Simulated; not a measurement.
# Ga3Tb, PBE: a self-consistent calculation at fixed positions

Program: an electronic-structure code (development build), plane waves with its own PAW datasets. The cell matches entry 1523405 of the Crystallography Open Database, at 1.006 times its volume per atom.

## Input

Lengths are in Å, energies in eV and positions fractional. Keys for the starting density, mixing and convergence are left out.

```yaml
crystal:
  lattice:
    - [4.293102, 0.0, 0.0]
    - [0.0, 4.293102, 0.0]
    - [0.0, 0.0, 4.293102]
  atoms:
    - { symbol: Ga, position: [0.0, 0.5, 0.5] }
    - { symbol: Ga, position: [0.5, 0.0, 0.5] }
    - { symbol: Ga, position: [0.5, 0.5, 0.0] }
    - { symbol: Tb, position: [0.0, 0.0, 0.0] }
kpoints:
  mp_grid: { grid: [4, 4, 4], shift: [0.0, 0.0, 0.0] }
magnetization:
  spin_polarized: false
scf:
  occupations: { method: fermi_dirac }
  lower_state_search: "off"
hamiltonian:
  pseudopotentials: { kind: paw }
  xc: pbe
basis:
  ecutwfc: 420
```

## Result

- Free energy: -21289.9333 eV per cell, -5322.4833 eV per atom (its zero depends on the PAW datasets)
- Energy extrapolated to zero smearing: -21289.5391 eV per cell
- Valence electrons: 58
- k-points at the start of the run: 10
- Spin: not polarised

Electrons near each atom are the smooth valence density's integral over a sphere (radii in Å: Ga 1.40, Tb 1.40). The spheres may overlap, only waves up to 11 Å⁻¹ are summed, and the values aren't ionic charges.

| Atom | Electrons |
|---|---|
| Ga 1 | 11.97 |
| Ga 2 | 11.97 |
| Ga 3 | 11.97 |
| Tb 4 | 17.01 |

Long-wave Fourier components of the smooth valence density, as its integral over the cell times exp(-iG·r), in electrons:

| h k l | d, Å | Re | Im |
|---|---|---|---|
| 0 0 1 | 4.293 | 3.89 | 0.00 |
| 0 1 0 | 4.293 | 3.89 | 0.00 |
| 1 0 0 | 4.293 | 3.89 | 0.00 |
| 0 1 1 | 3.036 | 2.54 | 0.00 |
| 0 1 -1 | 3.036 | 2.54 | 0.00 |
| 1 0 1 | 3.036 | 2.54 | 0.00 |
| 1 0 -1 | 3.036 | 2.54 | 0.00 |
| 1 1 0 | 3.036 | 2.54 | 0.00 |
| 1 -1 0 | 3.036 | 2.54 | 0.00 |
| 1 1 1 | 2.479 | 34.0 | 0.00 |
| 1 1 -1 | 2.479 | 34.0 | 0.00 |
| 1 -1 1 | 2.479 | 34.0 | 0.00 |
| 1 -1 -1 | 2.479 | 34.0 | 0.00 |
| 0 0 2 | 2.147 | 30.3 | 0.00 |

This state isn't known to be the ground state.
